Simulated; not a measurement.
# OsF6K, PBE: a self-consistent calculation at fixed positions

Program: an electronic-structure code (development build), plane waves with its own PAW datasets. The cell is strained, with displaced atoms. It was generated, and needn't be a real material.

## Input

Lengths are in Å, energies in eV and positions fractional. Keys for the starting density, mixing and convergence are left out.

```yaml
crystal:
  lattice:
    - [5.280233, -0.07235, -0.022512]
    - [-0.731743, 4.831335, -0.01448]
    - [-0.671813, -0.696886, 4.844515]
  atoms:
    - { symbol: Os, position: [0.00796, 0.00501, 0.01095] }
    - { symbol: F, position: [0.713306, 0.770406, 0.100807] }
    - { symbol: F, position: [0.103202, 0.721405, 0.77346] }
    - { symbol: F, position: [0.783431, 0.091165, 0.722578] }
    - { symbol: F, position: [0.277707, 0.212065, 0.890421] }
    - { symbol: F, position: [0.902591, 0.279254, 0.204593] }
    - { symbol: F, position: [0.221586, 0.9255, 0.275061] }
    - { symbol: K, position: [0.499151, 0.508511, 0.499605] }
kpoints:
  mp_grid: { grid: [4, 4, 4], shift: [0.0, 0.0, 0.0] }
magnetization:
  spin_polarized: false
scf:
  occupations: { method: fermi_dirac }
  lower_state_search: "off"
hamiltonian:
  pseudopotentials: { kind: paw }
  xc: pbe
basis:
  ecutwfc: 420
```

## Result

- Free energy: -17771.2797 eV per cell, -2221.4100 eV per atom (its zero depends on the PAW datasets)
- Energy extrapolated to zero smearing: -17771.0934 eV per cell
- Valence electrons: 67
- k-points at the start of the run: 36
- Spin: not polarised

Electrons near each atom are the smooth valence density's integral over a sphere (radii in Å: Os 1.40, F 0.96, K 1.40). The spheres may overlap, only waves up to 11 Å⁻¹ are summed, and the values aren't ionic charges.

| Atom | Electrons |
|---|---|
| Os 1 | 16.73 |
| F 2 | 6.73 |
| F 3 | 6.74 |
| F 4 | 6.76 |
| F 5 | 6.78 |
| F 6 | 6.82 |
| F 7 | 6.85 |
| K 8 | 7.79 |

Long-wave Fourier components of the smooth valence density, as the integral over the cell of the density times exp(-iG·r), in electrons:

| h k l | d, Å | Re | Im |
|---|---|---|---|
| 1 0 0 | 5.141 | 15.9 | -0.90 |
| 0 0 1 | 4.839 | 16.1 | -0.30 |
| 0 1 0 | 4.768 | 16.4 | -0.42 |
| 1 -1 0 | 3.867 | 15.4 | -0.12 |
| 1 0 -1 | 3.848 | 14.0 | 0.33 |
| 0 1 -1 | 3.679 | 14.2 | -0.42 |
| 1 0 1 | 3.270 | 17.1 | -0.25 |
| 1 1 0 | 3.215 | 15.6 | -2.52 |
| 0 1 1 | 3.170 | 15.5 | -1.40 |
| 1 -1 -1 | 3.023 | 11.0 | 1.00 |
| 1 -1 1 | 3.019 | 10.3 | -1.27 |
| 1 1 -1 | 2.966 | 12.6 | -1.83 |
| 2 0 0 | 2.571 | -3.48 | -1.06 |
| 1 1 1 | 2.460 | -20.5 | -1.59 |

This state isn't known to be the ground state.
